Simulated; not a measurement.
# SnAg, r2SCAN with spin-orbit coupling: a self-consistent calculation at fixed positions

Program: an electronic-structure code (development build), plane waves with its own PAW datasets. The cell is a known structure type with other elements put in, at an estimated volume. It was generated, and needn't be a real material.

## Input

Lengths are in Å, energies in eV and positions fractional. Keys for the starting density, mixing and convergence are left out.

```yaml
crystal:
  lattice:
    - [0.0, 3.938914, 0.0]
    - [3.938914, 0.0, 0.0]
    - [1.969457, 1.969457, -3.065485]
  atoms:
    - { symbol: Sn, position: [0.0, 0.0, 0.0] }
    - { symbol: Ag, position: [0.428, 0.428, 0.144] }
kpoints:
  mp_grid: { grid: [5, 5, 6], shift: [0.5, 0.5, 0.0] }
magnetization:
  noncollinear: true
  spin_orbit: true
scf:
  occupations: { method: fermi_dirac }
hamiltonian:
  pseudopotentials: { kind: paw_fr }
  xc: r2scan
basis:
  ecutwfc: 500
```

## Result

- Free energy: -13624.0587 eV per cell, -6812.0293 eV per atom (its zero depends on the PAW datasets)
- Energy extrapolated to zero smearing: -13624.0461 eV per cell
- Valence electrons: 33
- k-points at the start of the run: 48
- Spin: spinor wavefunctions, with every site's spin moment under 0.01 μB

Electrons near each atom are the smooth valence density's integral over a sphere (radii in Å: Sn 1.40, Ag 1.40). The spheres may overlap, only waves up to 11 Å⁻¹ are summed, and the values aren't ionic charges.

| Atom | Electrons |
|---|---|
| Sn 1 | 12.23 |
| Ag 2 | 18.17 |

Long-wave Fourier components of the smooth valence density, as its integral over the cell times exp(-iG·r), in electrons:

| h k l | d, Å | Re | Im |
|---|---|---|---|
| 0 1 0 | 3.314 | -3.33 | -5.93 |
| 0 1 1 | 3.314 | -3.32 | 5.93 |
| 1 0 0 | 3.314 | -3.33 | -5.93 |
| 1 0 1 | 3.314 | -3.32 | 5.93 |
| 0 0 1 | 3.066 | 16.2 | -10.1 |
| 1 1 1 | 2.785 | 19.4 | 0.00 |
| 1 -1 0 | 2.785 | 19.5 | 0.00 |
| 1 1 0 | 2.061 | 10.8 | 6.83 |
| 1 1 2 | 2.061 | 10.8 | -6.83 |
| 1 -1 1 | 2.061 | 10.8 | -6.83 |
| 1 -1 -1 | 2.061 | 10.8 | 6.83 |
| 0 2 1 | 1.970 | 13.3 | 0.00 |
| 2 0 1 | 1.970 | 13.3 | 0.00 |
| 0 1 2 | 1.814 | 3.02 | 7.04 |

This state isn't known to be the ground state.
